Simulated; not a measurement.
# In2CdTe4Al4Ce2, r2SCAN: a self-consistent calculation at fixed positions

Program: an electronic-structure code (development build), plane waves with its own PAW datasets. The cell is a stack of two films. It was generated, and needn't be a real material.

## Input

Lengths are in Å, energies in eV and positions fractional. Keys for the starting density, mixing and convergence are left out.

```yaml
crystal:
  lattice:
    - [7.689614, -0.025869, 0.014037]
    - [0.023899, -7.105492, -0.019799]
    - [0.012718, 0.019416, 6.99254]
  atoms:
    - { symbol: In, position: [0.236231, 0.301558, 0.196963] }
    - { symbol: Cd, position: [0.740865, 0.564057, 0.208344] }
    - { symbol: Te, position: [0.542712, 0.821027, 0.338398] }
    - { symbol: Te, position: [0.078873, 0.06087, 0.334863] }
    - { symbol: Te, position: [0.570259, 0.327427, 0.399144] }
    - { symbol: Te, position: [0.072171, 0.600863, 0.337763] }
    - { symbol: In, position: [0.746011, 0.07181, 0.208828] }
    - { symbol: Al, position: [0.07434, 0.844438, 0.714368] }
    - { symbol: Al, position: [0.832961, 0.598304, 0.880628] }
    - { symbol: Al, position: [0.089333, 0.347106, 0.720024] }
    - { symbol: Al, position: [0.33824, 0.087805, 0.873149] }
    - { symbol: Ce, position: [0.458883, 0.588288, 0.711398] }
    - { symbol: Ce, position: [0.708318, 0.085743, 0.703759] }
kpoints:
  mp_grid: { grid: [3, 3, 3], shift: [0.0, 0.5, 0.5] }
magnetization:
  spin_polarized: false
scf:
  occupations: { method: gaussian, width: 0.0382 }
  lower_state_search: standard
hamiltonian:
  pseudopotentials: { kind: paw }
  xc: r2scan
basis:
  ecutwfc: 500
```

## Result

- Free energy: -62808.0141 eV per cell, -4831.3857 eV per atom (its zero depends on the PAW datasets)
- Energy extrapolated to zero smearing: -62808.0061 eV per cell
- Valence electrons: 146
- k-points at the start of the run: 14
- Spin: not polarised

Electrons near each atom are the smooth valence density's integral over a sphere (radii in Å: In 1.40, Cd 1.40, Te 1.40, Al 1.40, Ce 1.40). The spheres may overlap, only waves up to 11 Å⁻¹ are summed, and the values aren't ionic charges.

| Atom | Electrons |
|---|---|
| In 1 | 11.80 |
| Cd 2 | 19.15 |
| Te 3 | 14.36 |
| Te 4 | 14.39 |
| Te 5 | 14.47 |
| Te 6 | 14.19 |
| In 7 | 11.70 |
| Al 8 | 1.76 |
| Al 9 | 1.98 |
| Al 10 | 1.74 |
| Al 11 | 1.83 |
| Ce 12 | 9.27 |
| Ce 13 | 9.27 |

Long-wave Fourier components of the smooth valence density, as its integral over the cell times exp(-iG·r), in electrons:

| h k l | d, Å | Re | Im |
|---|---|---|---|
| 1 0 0 | 7.689 | -9.97 | 20.4 |
| 0 1 0 | 7.105 | -8.80 | -5.10 |
| 0 0 1 | 6.992 | -25.1 | -58.5 |
| 1 1 0 | 5.236 | -0.66 | -0.41 |
| 1 -1 0 | 5.201 | 10.8 | 2.38 |
| 1 0 1 | 5.183 | 15.0 | -6.60 |
| 1 0 -1 | 5.164 | -2.75 | 11.1 |
| 0 1 -1 | 4.998 | 0.08 | -7.62 |
| 0 1 1 | 4.970 | -3.51 | 5.63 |
| 1 1 -1 | 4.194 | -1.55 | -20.8 |
| 1 1 1 | 4.188 | -22.0 | 10.8 |
| 1 -1 1 | 4.186 | -5.13 | -8.99 |
| 1 -1 -1 | 4.160 | 14.5 | 9.98 |
| 2 0 0 | 3.845 | -3.28 | -36.7 |

This state isn't known to be the ground state.
